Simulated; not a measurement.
# S6Rb4, a composed functional: a self-consistent calculation at fixed positions

Program: an electronic-structure code (development build), plane waves with its own PAW datasets. The cell is strained, with displaced atoms. It was generated, and needn't be a real material.

## Input

Lengths are in Å, energies in eV and positions fractional. Keys for the starting density, mixing and convergence are left out.

```yaml
crystal:
  lattice:
    - [3.841283, 5.328446, -0.014941]
    - [3.85013, -5.334853, 0.009932]
    - [0.00518, 0.018625, -7.961426]
  atoms:
    - { symbol: S, position: [0.074707, 0.383933, 0.145124] }
    - { symbol: S, position: [0.929089, 0.619999, 0.63544] }
    - { symbol: S, position: [0.600735, 0.951053, 0.160765] }
    - { symbol: S, position: [0.383608, 0.079319, 0.670089] }
    - { symbol: Rb, position: [0.559893, 0.422774, 0.321077] }
    - { symbol: Rb, position: [0.419992, 0.561236, 0.810253] }
    - { symbol: Rb, position: [0.109154, 0.896159, 0.033117] }
    - { symbol: Rb, position: [0.915159, 0.10445, 0.541547] }
    - { symbol: S, position: [0.80252, 0.217164, 0.001354] }
    - { symbol: S, position: [0.210308, 0.813856, 0.501201] }
kpoints:
  mp_grid: { grid: [3, 3, 3], shift: [0.0, 0.0, 0.5] }
magnetization:
  spin_polarized: false
scf:
  occupations: { method: gaussian, width: 0.1613 }
  lower_state_search: "off"
hamiltonian:
  pseudopotentials: { kind: paw }
  xc:
    exchange: { pbe: { weight: 1.0, kappa: 1.106, mu: 0.1287 } }
    correlation: pbe
basis:
  ecutwfc: 420
```

## Result

- Free energy: -18170.5883 eV per cell, -1817.0588 eV per atom (its zero depends on the PAW datasets)
- Energy extrapolated to zero smearing: -18170.5883 eV per cell
- Valence electrons: 72
- k-points at the start of the run: 14
- Spin: not polarised

Electrons near each atom are the smooth valence density's integral over a sphere (radii in Å: S 1.32, Rb 1.40). The spheres may overlap, only waves up to 11 Å⁻¹ are summed, and the values aren't ionic charges.

| Atom | Electrons |
|---|---|
| S 1 | 5.32 |
| S 2 | 5.27 |
| S 3 | 5.22 |
| S 4 | 5.24 |
| Rb 5 | 7.45 |
| Rb 6 | 7.45 |
| Rb 7 | 7.46 |
| Rb 8 | 7.47 |
| S 9 | 5.31 |
| S 10 | 5.29 |

Long-wave Fourier components of the smooth valence density, as its integral over the cell times exp(-iG·r), in electrons:

| h k l | d, Å | Re | Im |
|---|---|---|---|
| 0 0 1 | 7.961 | -0.36 | 0.55 |
| 0 1 0 | 6.243 | 3.28 | -1.78 |
| 1 0 0 | 6.233 | 2.92 | -2.32 |
| 1 -1 0 | 5.332 | -2.81 | -1.27 |
| 1 0 1 | 4.917 | 5.01 | -0.11 |
| 0 1 -1 | 4.917 | 4.85 | -0.41 |
| 0 1 1 | 4.909 | -4.80 | -0.66 |
| 1 0 -1 | 4.899 | -5.40 | -1.30 |
| 1 -1 1 | 4.440 | -0.73 | 6.99 |
| 1 -1 -1 | 4.420 | -3.13 | 4.53 |
| 0 0 2 | 3.981 | 4.63 | -11.1 |
| 1 1 0 | 3.846 | 14.2 | -0.11 |
| 1 1 1 | 3.465 | 0.00 | 0.60 |
| 1 1 -1 | 3.461 | -0.41 | -0.14 |

This state isn't known to be the ground state.
